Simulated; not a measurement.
# Fe2O4H2, PBE: a self-consistent calculation at fixed positions

Program: an electronic-structure code (development build), plane waves with its own PAW datasets. The cell is strained, with displaced atoms. It was generated, and needn't be a real material.

## Input

Lengths are in Å, energies in eV and positions fractional. Keys for the starting density, mixing and convergence are left out.

```yaml
crystal:
  lattice:
    - [-3.850175, -0.116459, 0.12772]
    - [-0.100988, 0.000511, 3.158603]
    - [0.136082, 6.049112, 1.580337]
  atoms:
    - { symbol: Fe, position: [0.745156, 0.173672, 0.631474] }
    - { symbol: Fe, position: [0.223466, 0.841488, 0.356443] }
    - { symbol: O, position: [0.712847, 0.818079, 0.38083] }
    - { symbol: O, position: [0.22389, 0.154544, 0.610111] }
    - { symbol: O, position: [0.795553, 0.584864, 0.85809] }
    - { symbol: O, position: [0.252275, 0.365903, 0.146593] }
    - { symbol: H, position: [0.024034, 0.971896, 0.001679] }
    - { symbol: H, position: [0.499793, 0.054453, 0.005112] }
kpoints:
  mp_grid: { grid: [5, 6, 3], shift: [0.5, 0.0, 0.5] }
magnetization:
  spin_polarized: false
scf:
  occupations: { method: fermi_dirac, width: 0.0117 }
  lower_state_search: "off"
hamiltonian:
  pseudopotentials: { kind: paw }
  xc: pbe
basis:
  ecutwfc: 420
```

## Result

- Free energy: -11252.2827 eV per cell, -1406.5353 eV per atom (its zero depends on the PAW datasets)
- Energy extrapolated to zero smearing: -11252.2804 eV per cell
- Valence electrons: 58
- k-points at the start of the run: 46
- Spin: not polarised

Electrons near each atom are the smooth valence density's integral over a sphere (radii in Å: Fe 1.40, O 0.95, H 0.66). The spheres may overlap, only waves up to 11 Å⁻¹ are summed, and the values aren't ionic charges.

| Atom | Electrons |
|---|---|
| Fe 1 | 15.97 |
| Fe 2 | 16.21 |
| O 3 | 5.60 |
| O 4 | 5.60 |
| O 5 | 5.40 |
| O 6 | 5.45 |
| H 7 | 0.38 |
| H 8 | 0.37 |

Long-wave Fourier components of the smooth valence density, as its integral over the cell times exp(-iG·r), in electrons:

| h k l | d, Å | Re | Im |
|---|---|---|---|
| 0 0 1 | 6.040 | -18.5 | -1.06 |
| 1 0 0 | 3.839 | 2.70 | -0.16 |
| 1 0 -1 | 3.333 | 19.1 | -1.16 |
| 1 0 1 | 3.154 | -18.6 | -0.16 |
| 0 1 1 | 3.054 | 1.63 | -1.20 |
| 0 1 0 | 3.049 | 9.99 | -1.30 |
| 0 0 2 | 3.020 | -3.55 | -0.17 |
| 0 1 2 | 2.487 | -27.2 | -1.91 |
| 1 1 0 | 2.484 | 6.03 | -0.93 |
| 0 1 -1 | 2.479 | -25.9 | 1.28 |
| 1 0 -2 | 2.447 | -5.67 | -0.25 |
| 1 1 1 | 2.447 | -10.7 | 0.78 |
| 1 -1 -1 | 2.336 | 9.10 | 1.88 |
| 1 0 2 | 2.306 | 4.63 | 2.60 |

This state isn't known to be the ground state.
